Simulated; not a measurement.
# ZnGe2, r2SCAN: a self-consistent calculation at fixed positions

Program: an electronic-structure code (development build), plane waves with its own PAW datasets. The cell is a known structure type with other elements put in, then strained and with its atoms displaced. It was generated, and needn't be a real material.

## Input

Lengths are in Å, energies in eV and positions fractional. Keys for the starting density, mixing and convergence are left out.

```yaml
crystal:
  lattice:
    - [3.363145, -0.007185, -0.011309]
    - [-1.687794, 2.981815, -0.02218]
    - [-1.702716, 0.942136, 5.699512]
  atoms:
    - { symbol: Zn, position: [0.993623, 0.944684, 0.026126] }
    - { symbol: Ge, position: [0.245474, 0.763372, 0.764818] }
    - { symbol: Ge, position: [0.723843, 0.245087, 0.262587] }
kpoints:
  mp_grid: { grid: [6, 6, 3], shift: [0.0, 0.0, 0.5] }
magnetization:
  spin_polarized: false
scf:
  occupations: { method: fermi_dirac }
  lower_state_search: "off"
hamiltonian:
  pseudopotentials: { kind: paw }
  xc: r2scan
basis:
  ecutwfc: 500
```

## Result

- Free energy: -11929.2314 eV per cell, -3976.4105 eV per atom (its zero depends on the PAW datasets)
- Energy extrapolated to zero smearing: -11929.2133 eV per cell
- Valence electrons: 40
- k-points at the start of the run: 56
- Spin: not polarised

Electrons near each atom are the smooth valence density's integral over a sphere (radii in Å: Zn 1.40, Ge 1.40). The spheres may overlap, only waves up to 11 Å⁻¹ are summed, and the values aren't ionic charges.

| Atom | Electrons |
|---|---|
| Zn 1 | 11.86 |
| Ge 2 | 12.75 |
| Ge 3 | 12.83 |

Long-wave Fourier components of the smooth valence density, as its integral over the cell times exp(-iG·r), in electrons:

| h k l | d, Å | Re | Im |
|---|---|---|---|
| 0 0 1 | 5.702 | 10.7 | -1.77 |
| 0 1 0 | 2.943 | 8.95 | 2.83 |
| 1 -1 -1 | 2.890 | 8.26 | -1.20 |
| 1 0 0 | 2.874 | 6.97 | 0.21 |
| 0 0 2 | 2.851 | -10.6 | 0.55 |
| 0 1 1 | 2.796 | -10.4 | 3.56 |
| 1 0 -1 | 2.779 | -10.2 | -1.70 |
| 1 -1 0 | 2.778 | -10.6 | -4.72 |
| 0 1 -1 | 2.466 | 23.5 | 4.67 |
| 1 -1 -2 | 2.416 | 23.3 | 5.01 |
| 1 0 1 | 2.396 | 23.8 | -0.73 |
| 1 0 -2 | 2.239 | 7.26 | 2.71 |
| 1 -1 1 | 2.231 | 5.84 | -3.19 |
| 0 1 2 | 2.225 | 5.76 | 0.39 |

This state isn't known to be the ground state.
